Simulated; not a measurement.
# Y2Ge2Al2, a composed functional: a self-consistent calculation at fixed positions

Program: an electronic-structure code (development build), plane waves with its own PAW datasets. The cell is a known structure type with other elements put in, at an estimated volume, with no exact symmetry. It was generated, and needn't be a real material.

## Input

Lengths are in Å, energies in eV and positions fractional. Keys for the starting density, mixing and convergence are left out.

```yaml
crystal:
  lattice:
    - [4.15258592, -0.06737905, -0.08396744]
    - [2.16312819, -5.4515602, -0.01464404]
    - [0.11950486, 0.03019274, -5.93573251]
  atoms:
    - { symbol: "Y", position: [0.272712, 0.397235, 0.779279] }
    - { symbol: "Y", position: [0.691177, 0.618883, 0.247962] }
    - { symbol: Ge, position: [0.574441, 0.81094, 0.747601] }
    - { symbol: Ge, position: [0.367139, 0.192912, 0.261256] }
    - { symbol: Al, position: [0.987357, 0.013855, 0.009447] }
    - { symbol: Al, position: [0.038047, 0.972037, 0.499613] }
kpoints:
  mp_grid: { grid: [3, 2, 2], shift: [0, 0, 0] }
magnetization:
  spin_polarized: false
scf:
  occupations: { method: fermi_dirac }
hamiltonian:
  pseudopotentials: { kind: paw }
  xc:
    exchange: pbe
    correlation: pbe
    exx: { coeff: 0.33, omega: 0.105 }
basis:
  ecutwfc: 420
```

## Result

The hybrid ran on the mesh above. Its free energy and density were then corrected to a 5×4×3 mesh, by adding the change that a PBE run showed between the two meshes.

- Free energy: -17376.1126 eV per cell, -2896.0188 eV per atom (its zero depends on the PAW datasets)
- Valence electrons: 56
- k-points at the start of the run: 8
- Spin: not polarised

Electrons near each atom are the smooth valence density's integral over a sphere (radii in Å: Y 1.40, Ge 1.40, Al 1.40). The spheres may overlap, only waves up to 11 Å⁻¹ are summed, and the values aren't ionic charges.

| Atom | Electrons |
|---|---|
| Y 1 | 8.76 |
| Y 2 | 8.78 |
| Ge 3 | 13.04 |
| Ge 4 | 13.04 |
| Al 5 | 1.99 |
| Al 6 | 2.00 |

Long-wave Fourier components of the smooth valence density, as its integral over the cell times exp(-iG·r), in electrons:

| h k l | d, Å | Re | Im |
|---|---|---|---|
| 0 0 1 | 5.932 | 0.64 | -0.26 |
| 0 1 0 | 5.415 | -0.29 | 0.71 |
| 0 1 -1 | 4.022 | 10.6 | -0.27 |
| 0 1 1 | 3.978 | -13.4 | -0.60 |
| 1 1 0 | 3.917 | -22.1 | -3.69 |
| 1 0 0 | 3.833 | -18.4 | -3.76 |
| 1 1 1 | 3.321 | 0.53 | 1.89 |
| 1 0 1 | 3.282 | -0.89 | -1.33 |
| 1 1 -1 | 3.218 | -0.18 | -0.46 |
| 1 0 -1 | 3.160 | 2.03 | 0.81 |
| 0 0 2 | 2.966 | -28.1 | 2.74 |
| 1 2 0 | 2.768 | 12.3 | 0.64 |
| 0 2 0 | 2.708 | -11.5 | 0.22 |
| 1 -1 0 | 2.680 | 12.5 | 2.10 |

This state isn't known to be the ground state.
